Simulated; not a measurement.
# Pb2I4, PBE: a self-consistent calculation at fixed positions

Program: an electronic-structure code (development build), plane waves with its own PAW datasets. The cell matches entry 9009143 of the Crystallography Open Database, at 0.999 times its volume per atom.

## Input

Lengths are in Å, energies in eV and positions fractional. Keys for the starting density, mixing and convergence are left out.

```yaml
crystal:
  lattice:
    - [4.555773, 0.0, 0.0]
    - [-2.277887, 3.945418, 0.0]
    - [-2.277887, 1.315136, 13.954242]
  atoms:
    - { symbol: Pb, position: [0.0, 0.0, 0.0] }
    - { symbol: Pb, position: [0.5, 0.5, 0.5] }
    - { symbol: I, position: [0.123, 0.877, 0.369] }
    - { symbol: I, position: [0.877, 0.123, 0.631] }
    - { symbol: I, position: [0.289, 0.711, 0.867] }
    - { symbol: I, position: [0.711, 0.289, 0.133] }
kpoints:
  mp_grid: { grid: [5, 5, 2], shift: [0.5, 0.5, 0.0] }
magnetization:
  spin_polarized: false
scf:
  occupations: { method: fermi_dirac }
  lower_state_search: "off"
hamiltonian:
  pseudopotentials: { kind: paw }
  xc: pbe
basis:
  ecutwfc: 420
```

## Result

- Free energy: -53868.3564 eV per cell, -8978.0594 eV per atom (its zero depends on the PAW datasets)
- Energy extrapolated to zero smearing: -53868.3564 eV per cell
- Valence electrons: 96
- k-points at the start of the run: 18
- Spin: not polarised

Electrons near each atom are the smooth valence density's integral over a sphere (radii in Å: Pb 1.40, I 1.40). The spheres may overlap, only waves up to 11 Å⁻¹ are summed, and the values aren't ionic charges.

| Atom | Electrons |
|---|---|
| Pb 1 | 11.84 |
| Pb 2 | 11.84 |
| I 3 | 15.09 |
| I 4 | 15.09 |
| I 5 | 15.08 |
| I 6 | 15.08 |

Long-wave Fourier components of the smooth valence density, as its integral over the cell times exp(-iG·r), in electrons:

| h k l | d, Å | Re | Im |
|---|---|---|---|
| 0 0 1 | 13.954 | -0.31 | 0.00 |
| 0 0 2 | 6.977 | 18.8 | 0.00 |
| 0 0 3 | 4.651 | -0.62 | 0.00 |
| 0 1 0 | 3.928 | 11.6 | 0.00 |
| 1 0 0 | 3.928 | 11.6 | 0.00 |
| 1 -1 -1 | 3.928 | 11.6 | 0.00 |
| 0 1 1 | 3.877 | -2.48 | 0.00 |
| 1 -1 0 | 3.877 | -2.48 | 0.00 |
| 1 0 -1 | 3.877 | -2.48 | 0.00 |
| 0 1 -1 | 3.692 | 7.32 | 0.00 |
| 1 0 1 | 3.692 | 7.32 | 0.00 |
| 1 -1 -2 | 3.692 | 7.32 | 0.00 |
| 0 1 2 | 3.569 | -39.1 | 0.00 |
| 1 0 -2 | 3.569 | -39.1 | 0.00 |

This state isn't known to be the ground state.
